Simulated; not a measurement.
# K3PbF6, LDA: a self-consistent calculation at fixed positions

Program: an electronic-structure code (development build), plane waves with its own PAW datasets. The cell is a known structure type with other elements put in, at an estimated volume, with no exact symmetry. It was generated, and needn't be a real material.

## Input

Lengths are in Å, energies in eV and positions fractional. Keys for the starting density, mixing and convergence are left out.

```yaml
crystal:
  lattice:
    - [0.0999817, 4.68914263, 4.62006839]
    - [4.50666596, 0.11415231, 4.60589778]
    - [4.6926282, 4.86093324, -0.07180993]
  atoms:
    - { symbol: K, position: [0.743704, 0.754281, 0.75809] }
    - { symbol: K, position: [0.24893, 0.25447, 0.242989] }
    - { symbol: K, position: [0.002713, 0.991128, 0.003941] }
    - { symbol: Pb, position: [0.508318, 0.49314, 0.502201] }
    - { symbol: F, position: [0.31317, 0.690771, 0.691081] }
    - { symbol: F, position: [0.679858, 0.306444, 0.695187] }
    - { symbol: F, position: [0.689555, 0.304647, 0.306172] }
    - { symbol: F, position: [0.308195, 0.688087, 0.308156] }
    - { symbol: F, position: [0.693112, 0.691783, 0.309217] }
    - { symbol: F, position: [0.310781, 0.305466, 0.685854] }
kpoints:
  mp_grid: { grid: [4, 4, 3], shift: [0.0, 0.5, 0.0] }
magnetization:
  spin_polarized: false
scf:
  occupations: { method: fermi_dirac }
  lower_state_search: "off"
hamiltonian:
  pseudopotentials: { kind: paw }
  xc: lda
basis:
  ecutwfc: 420
```

## Result

- Free energy: -20849.6564 eV per cell, -2084.9656 eV per atom (its zero depends on the PAW datasets)
- Energy extrapolated to zero smearing: -20849.6404 eV per cell
- Valence electrons: 83
- k-points at the start of the run: 24
- Spin: not polarised

Electrons near each atom are the smooth valence density's integral over a sphere (radii in Å: K 1.40, Pb 1.40, F 0.96). The spheres may overlap, only waves up to 11 Å⁻¹ are summed, and the values aren't ionic charges.

| Atom | Electrons |
|---|---|
| K 1 | 7.78 |
| K 2 | 7.78 |
| K 3 | 7.81 |
| Pb 4 | 15.36 |
| F 5 | 6.88 |
| F 6 | 6.92 |
| F 7 | 6.89 |
| F 8 | 6.80 |
| F 9 | 6.86 |
| F 10 | 6.85 |

Long-wave Fourier components of the smooth valence density, as its integral over the cell times exp(-iG·r), in electrons:

| h k l | d, Å | Re | Im |
|---|---|---|---|
| 0 0 1 | 5.520 | -17.4 | -0.12 |
| 1 1 1 | 5.407 | -17.8 | -0.02 |
| 1 0 0 | 5.254 | -18.8 | 0.31 |
| 0 1 0 | 5.230 | -17.6 | -0.23 |
| 1 0 1 | 4.711 | 19.9 | -1.40 |
| 1 1 0 | 4.648 | 19.6 | 1.04 |
| 0 1 1 | 4.543 | 19.4 | 1.08 |
| 1 1 2 | 3.375 | 18.8 | -0.65 |
| 0 1 -1 | 3.328 | 18.9 | 0.51 |
| 2 1 1 | 3.290 | 19.0 | -1.04 |
| 1 0 -1 | 3.279 | 18.9 | 0.95 |
| 1 2 1 | 3.220 | 17.7 | 0.42 |
| 1 -1 0 | 3.174 | 18.5 | -0.80 |
| 1 0 2 | 2.892 | -1.17 | 0.29 |

This state isn't known to be the ground state.
